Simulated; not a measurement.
# H2Y2C, r2SCAN: a self-consistent calculation at fixed positions

Program: an electronic-structure code (development build), plane waves with its own PAW datasets. The cell is strained, with displaced atoms. It was generated, and needn't be a real material.

## Input

Lengths are in Å, energies in eV and positions fractional. Keys for the starting density, mixing and convergence are left out.

```yaml
crystal:
  lattice:
    - [1.846821, 3.192918, -0.012051]
    - [-1.83595, 3.186641, -0.018644]
    - [0.010817, -0.029074, 6.037752]
  atoms:
    - { symbol: H, position: [0.35217, 0.34717, 0.603616] }
    - { symbol: H, position: [0.688284, 0.607836, 0.393397] }
    - { symbol: "Y", position: [0.335033, 0.31261, 0.219653] }
    - { symbol: "Y", position: [0.62647, 0.65264, 0.803305] }
    - { symbol: C, position: [0.02476, 0.965769, 0.006543] }
kpoints:
  mp_grid: { grid: [6, 6, 3], shift: [0.0, 0.0, 0.5] }
magnetization:
  spin_polarized: false
scf:
  occupations: { method: fermi_dirac }
  lower_state_search: "off"
hamiltonian:
  pseudopotentials: { kind: paw }
  xc: r2scan
basis:
  ecutwfc: 500
```

## Result

- Free energy: -8006.0396 eV per cell, -1601.2079 eV per atom (its zero depends on the PAW datasets)
- Energy extrapolated to zero smearing: -8006.0359 eV per cell
- Valence electrons: 28
- k-points at the start of the run: 56
- Spin: not polarised

Electrons near each atom are the smooth valence density's integral over a sphere (radii in Å: H 0.66, Y 1.40, C 1.06). The spheres may overlap, only waves up to 11 Å⁻¹ are summed, and the values aren't ionic charges.

| Atom | Electrons |
|---|---|
| H 1 | 0.68 |
| H 2 | 0.67 |
| Y 3 | 8.94 |
| Y 4 | 8.97 |
| C 5 | 3.79 |

Long-wave Fourier components of the smooth valence density, as its integral over the cell times exp(-iG·r), in electrons:

| h k l | d, Å | Re | Im |
|---|---|---|---|
| 0 0 1 | 6.037 | 6.82 | -0.50 |
| 1 0 0 | 3.194 | -4.95 | -1.17 |
| 1 1 0 | 3.190 | -2.19 | -0.89 |
| 0 1 0 | 3.185 | -3.87 | -0.16 |
| 0 0 2 | 3.019 | -6.15 | 1.12 |
| 1 1 -1 | 2.832 | -5.65 | -2.67 |
| 0 1 -1 | 2.826 | 9.44 | 1.93 |
| 1 0 -1 | 2.825 | 8.02 | 0.83 |
| 1 0 1 | 2.821 | -5.32 | -1.08 |
| 1 1 1 | 2.809 | 9.36 | 1.19 |
| 0 1 1 | 2.808 | -5.66 | 0.29 |
| 1 1 -2 | 2.203 | -0.40 | -0.04 |
| 0 1 -2 | 2.200 | 7.74 | 1.99 |
| 1 0 -2 | 2.196 | 8.37 | 1.35 |

This state isn't known to be the ground state.
